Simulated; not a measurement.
# SrBi2O6, PBE: a self-consistent calculation at fixed positions

Program: an electronic-structure code (development build), plane waves with its own PAW datasets. The cell matches entry 1544910 of the Crystallography Open Database, at 1.004 times its volume per atom.

## Input

Lengths are in Å, energies in eV and positions fractional. Keys for the starting density, mixing and convergence are left out.

```yaml
crystal:
  lattice:
    - [2.774017, 4.804739, 0.0]
    - [-2.774017, 4.804739, 0.0]
    - [0.0, 0.0, 5.347166]
  atoms:
    - { symbol: Sr, position: [0.0, 0.0, 0.0] }
    - { symbol: Bi, position: [0.33333, 0.33334, 0.5] }
    - { symbol: Bi, position: [0.66667, 0.66666, 0.5] }
    - { symbol: O, position: [0.6278, 0.3722, 0.2764] }
    - { symbol: O, position: [0.0, 0.6278, 0.2764] }
    - { symbol: O, position: [0.3722, 0.0, 0.2764] }
    - { symbol: O, position: [0.0, 0.3722, 0.7236] }
    - { symbol: O, position: [0.3722, 0.6278, 0.7236] }
    - { symbol: O, position: [0.6278, 0.0, 0.7236] }
kpoints:
  mp_grid: { grid: [4, 4, 4], shift: [0.0, 0.0, 0.5] }
magnetization:
  spin_polarized: false
scf:
  occupations: { method: fermi_dirac, width: 0.0285 }
  lower_state_search: "off"
hamiltonian:
  pseudopotentials: { kind: paw }
  xc: pbe
basis:
  ecutwfc: 420
```

## Result

- Free energy: -31739.2438 eV per cell, -3526.5826 eV per atom (its zero depends on the PAW datasets)
- Energy extrapolated to zero smearing: -31739.2438 eV per cell
- Valence electrons: 76
- k-points at the start of the run: 10
- Spin: not polarised

Electrons near each atom are the smooth valence density's integral over a sphere (radii in Å: Sr 1.40, Bi 1.40, O 0.95). The spheres may overlap, only waves up to 11 Å⁻¹ are summed, and the values aren't ionic charges.

| Atom | Electrons |
|---|---|
| Sr 1 | 8.03 |
| Bi 2 | 13.13 |
| Bi 3 | 13.13 |
| O 4 | 5.65 |
| O 5 | 5.65 |
| O 6 | 5.65 |
| O 7 | 5.65 |
| O 8 | 5.65 |
| O 9 | 5.65 |

Long-wave Fourier components of the smooth valence density, as its integral over the cell times exp(-iG·r), in electrons:

| h k l | d, Å | Re | Im |
|---|---|---|---|
| 0 0 1 | 5.347 | -21.3 | 0.00 |
| 0 1 0 | 4.805 | -8.31 | 0.00 |
| 1 0 0 | 4.805 | -8.31 | 0.00 |
| 1 1 0 | 4.805 | -8.31 | 0.00 |
| 0 1 1 | 3.574 | 15.3 | 0.00 |
| 0 1 -1 | 3.574 | 15.3 | 0.00 |
| 1 0 1 | 3.574 | 15.3 | 0.00 |
| 1 0 -1 | 3.574 | 15.3 | 0.00 |
| 1 1 1 | 3.574 | 15.3 | 0.00 |
| 1 1 -1 | 3.574 | 15.3 | 0.00 |
| 1 2 0 | 2.774 | 6.38 | 0.00 |
| 1 -1 0 | 2.774 | 6.38 | 0.00 |
| 2 1 0 | 2.774 | 6.38 | 0.00 |
| 0 0 2 | 2.674 | -5.50 | 0.00 |

This state isn't known to be the ground state.
